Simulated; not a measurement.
# Fe2Cl4, PBE0: a self-consistent calculation at fixed positions

Program: an electronic-structure code (development build), plane waves with its own PAW datasets. The cell is strained, with displaced atoms. It was generated, and needn't be a real material.

## Input

Lengths are in Å, energies in eV and positions fractional. Keys for the starting density, mixing and convergence are left out.

```yaml
crystal:
  lattice:
    - [5.689274, -3.106024, -0.167017]
    - [-2.086591, 1.01829, 5.880015]
    - [-1.995145, -3.277013, 0.067827]
  atoms:
    - { symbol: Fe, position: [0.026102, 0.013978, 0.962954] }
    - { symbol: Fe, position: [0.528032, 0.992691, 0.378207] }
    - { symbol: Cl, position: [0.089992, 0.714179, 0.587168] }
    - { symbol: Cl, position: [0.546449, 0.761936, 0.993693] }
    - { symbol: Cl, position: [0.39843, 0.197555, 0.068331] }
    - { symbol: Cl, position: [0.901744, 0.220709, 0.512562] }
kpoints:
  mp_grid: { grid: [2, 2, 4], shift: [0, 0, 0] }
magnetization:
  spin_polarized: false
scf:
  occupations: { method: fermi_dirac }
hamiltonian:
  pseudopotentials: { kind: paw }
  xc: pbe0
basis:
  ecutwfc: 420
```

## Result

The hybrid ran on the mesh above. Its free energy and density were then corrected to a 3×3×5 mesh, by adding the change that a PBE run showed between the two meshes.

- Free energy: -13280.5667 eV per cell, -2213.4278 eV per atom (its zero depends on the PAW datasets)
- Valence electrons: 60
- k-points at the start of the run: 12
- Spin: not polarised

Electrons near each atom are the smooth valence density's integral over a sphere (radii in Å: Fe 1.40, Cl 1.28). The spheres may overlap, only waves up to 11 Å⁻¹ are summed, and the values aren't ionic charges.

| Atom | Electrons |
|---|---|
| Fe 1 | 15.01 |
| Fe 2 | 15.62 |
| Cl 3 | 6.15 |
| Cl 4 | 6.28 |
| Cl 5 | 6.39 |
| Cl 6 | 6.24 |

Long-wave Fourier components of the smooth valence density, as the integral over the cell of the density times exp(-iG·r), in electrons:

| h k l | d, Å | Re | Im |
|---|---|---|---|
| 1 0 0 | 5.966 | -0.59 | -1.41 |
| 0 1 0 | 5.816 | 30.5 | -0.23 |
| 1 -1 0 | 5.328 | -3.21 | 3.25 |
| 0 0 1 | 3.830 | 3.47 | -4.87 |
| 1 1 0 | 3.533 | -0.92 | -1.95 |
| 1 0 -1 | 3.269 | 5.22 | -18.9 |
| 0 1 1 | 3.251 | 1.65 | -6.68 |
| 2 -1 0 | 3.210 | 10.2 | -7.44 |
| 1 -1 -1 | 3.201 | 23.7 | -12.1 |
| 1 0 1 | 3.180 | 9.04 | 9.03 |
| 0 1 -1 | 3.149 | 6.96 | 5.90 |
| 1 -2 0 | 3.139 | 2.16 | 4.98 |
| 1 -1 1 | 3.027 | 25.7 | 5.21 |
| 2 0 0 | 2.983 | 27.7 | -6.05 |

This state isn't known to be the ground state. Spin polarisation was switched off, and a magnetic state may lie much lower.
